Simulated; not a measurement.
# Bi4O8Br2Er2I, r2SCAN: a self-consistent calculation at fixed positions

Program: an electronic-structure code (development build), plane waves with its own PAW datasets. The cell is a crystal's, with a point defect. It was generated, and needn't be a real material.

## Input

Lengths are in Å, energies in eV and positions fractional. Keys for the starting density, mixing and convergence are left out.

```yaml
crystal:
  lattice:
    - [8.503669, -0.015173, -0.003854]
    - [-0.007587, 4.145549, -0.043502]
    - [4.247271, -0.110621, 9.497172]
  atoms:
    - { symbol: Bi, position: [0.384768, 0.514579, 0.7355] }
    - { symbol: Bi, position: [0.906298, 0.505771, 0.709515] }
    - { symbol: Bi, position: [0.110833, 0.529672, 0.279526] }
    - { symbol: Bi, position: [0.631931, 0.539184, 0.263049] }
    - { symbol: O, position: [0.3175, 0.014984, 0.859937] }
    - { symbol: O, position: [0.819398, 0.021142, 0.848414] }
    - { symbol: O, position: [0.060309, 0.522978, 0.857781] }
    - { symbol: O, position: [0.550269, 0.49397, 0.865326] }
    - { symbol: O, position: [0.185649, 0.012439, 0.152309] }
    - { symbol: O, position: [0.662461, 0.022599, 0.172061] }
    - { symbol: O, position: [0.411818, 0.519739, 0.178554] }
    - { symbol: O, position: [0.923985, 0.472961, 0.137737] }
    - { symbol: Br, position: [0.238493, 0.994111, 0.508575] }
    - { symbol: Br, position: [0.740657, 0.974564, 0.511932] }
    - { symbol: Er, position: [0.995779, 0.0072, 0.003861], spin: 3.0 }
    - { symbol: Er, position: [0.532485, 0.998697, 0.012121], spin: 3.0 }
    - { symbol: I, position: [0.373775, 0.176714, 0.314458] }
kpoints:
  mp_grid: { grid: [3, 4, 2], shift: [0.5, 0.0, 0.5] }
magnetization:
  spin_polarized: true
scf:
  occupations: { method: fermi_dirac }
hamiltonian:
  pseudopotentials: { kind: paw }
  xc: r2scan
basis:
  ecutwfc: 500
```

## Result

- Free energy: -91502.4987 eV per cell, -5382.4999 eV per atom (its zero depends on the PAW datasets)
- Energy extrapolated to zero smearing: -91502.4198 eV per cell
- Valence electrons: 183
- k-points at the start of the run: 12
- Spin: collinear
- Total spin moment of the cell: about 5.8 μB

Electrons near each atom are the smooth valence density's integral over a sphere (radii in Å: Bi 1.40, O 0.95, Br 1.40, Er 1.40, I 1.40). The spheres may overlap, only waves up to 11 Å⁻¹ are summed, and the values aren't ionic charges. The spin moments are the program's own, from other spheres that don't overlap.

| Atom | Electrons | Spin moment, μB |
|---|---|---|
| Bi 1 | 12.50 | 0.00 |
| Bi 2 | 12.45 | 0.00 |
| Bi 3 | 12.61 | 0.00 |
| Bi 4 | 12.89 | 0.00 |
| O 5 | 5.55 | 0.00 |
| O 6 | 5.58 | 0.00 |
| O 7 | 5.57 | 0.01 |
| O 8 | 5.55 | 0.00 |
| O 9 | 5.56 | 0.00 |
| O 10 | 5.75 | 0.00 |
| O 11 | 5.80 | 0.00 |
| O 12 | 5.62 | 0.01 |
| Br 13 | 6.72 | 0.00 |
| Br 14 | 6.04 | 0.00 |
| Er 15 | 19.60 | 2.90 |
| Er 16 | 19.69 | 2.83 |
| I 17 | 16.15 | 0.00 |

Long-wave Fourier components of the smooth valence density, as its integral over the cell times exp(-iG·r), in electrons:

| h k l | d, Å | Re | Im |
|---|---|---|---|
| 0 0 1 | 9.498 | 41.3 | -17.5 |
| 1 0 0 | 7.764 | -8.61 | -7.55 |
| 1 0 1 | 7.758 | -5.13 | 19.8 |
| 1 0 -1 | 5.081 | 9.09 | -4.07 |
| 1 0 2 | 5.076 | 19.8 | 4.02 |
| 0 0 2 | 4.749 | -19.4 | 5.45 |
| 2 0 1 | 4.252 | 11.9 | -5.76 |
| 0 1 0 | 4.145 | 8.08 | -7.37 |
| 2 0 0 | 3.882 | 29.7 | 6.33 |
| 2 0 2 | 3.879 | 20.2 | -16.2 |
| 0 1 -1 | 3.829 | 35.7 | 7.07 |
| 0 1 1 | 3.769 | 20.4 | -5.21 |
| 1 -1 1 | 3.674 | -11.8 | 5.37 |
| 1 1 0 | 3.665 | -12.4 | 5.98 |

This state isn't known to be the ground state. An open f shell has many self-consistent states, and a run often ends in a higher one.
